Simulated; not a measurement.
# MgSnNi2, HSE06: a self-consistent calculation at fixed positions

Program: an electronic-structure code (development build), plane waves with its own PAW datasets. The cell matches entry 1522736 of the Crystallography Open Database, at 1.036 times its volume per atom.

## Input

Lengths are in Å, energies in eV and positions fractional. Keys for the starting density, mixing and convergence are left out.

```yaml
crystal:
  lattice:
    - [0.0, 3.085152, 3.085152]
    - [3.085152, 0.0, 3.085152]
    - [3.085152, 3.085152, 0.0]
  atoms:
    - { symbol: Mg, position: [0.5, 0.5, 0.5] }
    - { symbol: Sn, position: [0.0, 0.0, 0.0] }
    - { symbol: Ni, position: [0.25, 0.25, 0.25] }
    - { symbol: Ni, position: [0.75, 0.75, 0.75] }
kpoints:
  mp_grid: { grid: [3, 3, 3], shift: [0, 0, 0] }
magnetization:
  spin_polarized: false
scf:
  occupations: { method: fermi_dirac }
hamiltonian:
  pseudopotentials: { kind: paw }
  xc: hse06
basis:
  ecutwfc: 420
```

## Result

The hybrid ran on the mesh above. Its free energy and density were then corrected to a 5×5×5 mesh, by adding the change that a PBE run showed between the two meshes.

- Free energy: -19629.1177 eV per cell, -4907.2794 eV per atom (its zero depends on the PAW datasets)
- Valence electrons: 60
- k-points at the start of the run: 4
- Spin: not polarised

Electrons near each atom are the smooth valence density's integral over a sphere (radii in Å: Mg 1.40, Sn 1.40, Ni 1.38). The spheres may overlap, only waves up to 11 Å⁻¹ are summed, and the values aren't ionic charges.

| Atom | Electrons |
|---|---|
| Mg 1 | 9.13 |
| Sn 2 | 12.34 |
| Ni 3 | 17.78 |
| Ni 4 | 17.78 |

Long-wave Fourier components of the smooth valence density, as its integral over the cell times exp(-iG·r), in electrons:

| h k l | d, Å | Re | Im |
|---|---|---|---|
| 0 0 1 | 3.562 | 1.66 | 0.00 |
| 0 1 0 | 3.562 | 1.66 | 0.00 |
| 1 0 0 | 3.562 | 1.66 | 0.00 |
| 1 1 1 | 3.562 | 1.66 | 0.00 |
| 0 1 1 | 3.085 | -12.3 | 0.00 |
| 1 0 1 | 3.085 | -12.3 | 0.00 |
| 1 1 0 | 3.085 | -12.3 | 0.00 |
| 0 1 -1 | 2.182 | 34.4 | 0.00 |
| 1 0 -1 | 2.182 | 34.4 | 0.00 |
| 1 1 2 | 2.182 | 34.4 | 0.00 |
| 1 2 1 | 2.182 | 34.4 | 0.00 |
| 1 -1 0 | 2.182 | 34.4 | 0.00 |
| 2 1 1 | 2.182 | 34.4 | 0.00 |
| 0 1 2 | 1.860 | -0.77 | 0.00 |

This state isn't known to be the ground state.
